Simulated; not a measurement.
# W2Al2B2, a composed functional: a self-consistent calculation at fixed positions

Program: an electronic-structure code (development build), plane waves with its own PAW datasets. The cell is strained, with displaced atoms. It was generated, and needn't be a real material.

## Input

Lengths are in Å, energies in eV and positions fractional. Keys for the starting density, mixing and convergence are left out.

```yaml
crystal:
  lattice:
    - [3.260265, 0.035649, 0.077084]
    - [1.552714, -6.783027, 0.082209]
    - [-0.074686, 0.019482, -3.085555]
  atoms:
    - { symbol: W, position: [0.975129, 0.152835, 0.733314], spin: 1.0 }
    - { symbol: W, position: [0.101557, 0.832621, 0.291769], spin: 1.0 }
    - { symbol: Al, position: [0.276266, 0.405191, 0.249503] }
    - { symbol: Al, position: [0.783992, 0.622313, 0.777318] }
    - { symbol: B, position: [0.472464, 0.082631, 0.316576] }
    - { symbol: B, position: [0.497533, 0.941891, 0.79182] }
kpoints:
  mp_grid: { grid: [3, 2, 4], shift: [0, 0, 0] }
magnetization:
  spin_polarized: true
scf:
  occupations: { method: cold, width: 0.0491 }
hamiltonian:
  pseudopotentials: { kind: paw }
  xc:
    exchange: pbe
    correlation: pbe
    exx: { coeff: 0.321, omega: 0.139 }
basis:
  ecutwfc: 420
```

## Result

The hybrid ran on the mesh above. Its free energy and density were then corrected to a 6×3×6 mesh, by adding the change that a PBE run showed between the two meshes.

- Free energy: -22159.7189 eV per cell, -3693.2865 eV per atom (its zero depends on the PAW datasets)
- Valence electrons: 40
- k-points at the start of the run: 14
- Spin: collinear, with every site's spin moment under 0.01 μB

Electrons near each atom are the smooth valence density's integral over a sphere (radii in Å: W 1.40, Al 1.40, B 1.15). The spheres may overlap, only waves up to 11 Å⁻¹ are summed, and the values aren't ionic charges.

| Atom | Electrons |
|---|---|
| W 1 | 13.21 |
| W 2 | 13.02 |
| Al 3 | 2.51 |
| Al 4 | 2.73 |
| B 5 | 3.60 |
| B 6 | 3.69 |

Long-wave Fourier components of the smooth valence density, as its integral over the cell times exp(-iG·r), in electrons:

| h k l | d, Å | Re | Im |
|---|---|---|---|
| 0 1 0 | 6.799 | 14.3 | 0.55 |
| 0 2 0 | 3.400 | -4.76 | -1.09 |
| 1 0 0 | 3.184 | 11.2 | -3.85 |
| 1 1 0 | 3.151 | 8.85 | -2.35 |
| 0 0 1 | 3.083 | -2.96 | 0.33 |
| 0 1 -1 | 2.822 | -11.3 | -1.35 |
| 0 1 1 | 2.793 | 8.19 | 0.34 |
| 1 -1 0 | 2.674 | 0.38 | -1.03 |
| 1 2 0 | 2.617 | -1.66 | -0.06 |
| 0 2 -1 | 2.299 | -6.82 | -1.12 |
| 0 2 1 | 2.268 | 8.24 | 0.83 |
| 0 3 0 | 2.266 | -9.06 | -1.44 |
| 1 0 -1 | 2.265 | 2.26 | -0.22 |
| 1 1 -1 | 2.260 | -7.42 | 0.68 |

This state isn't known to be the ground state.
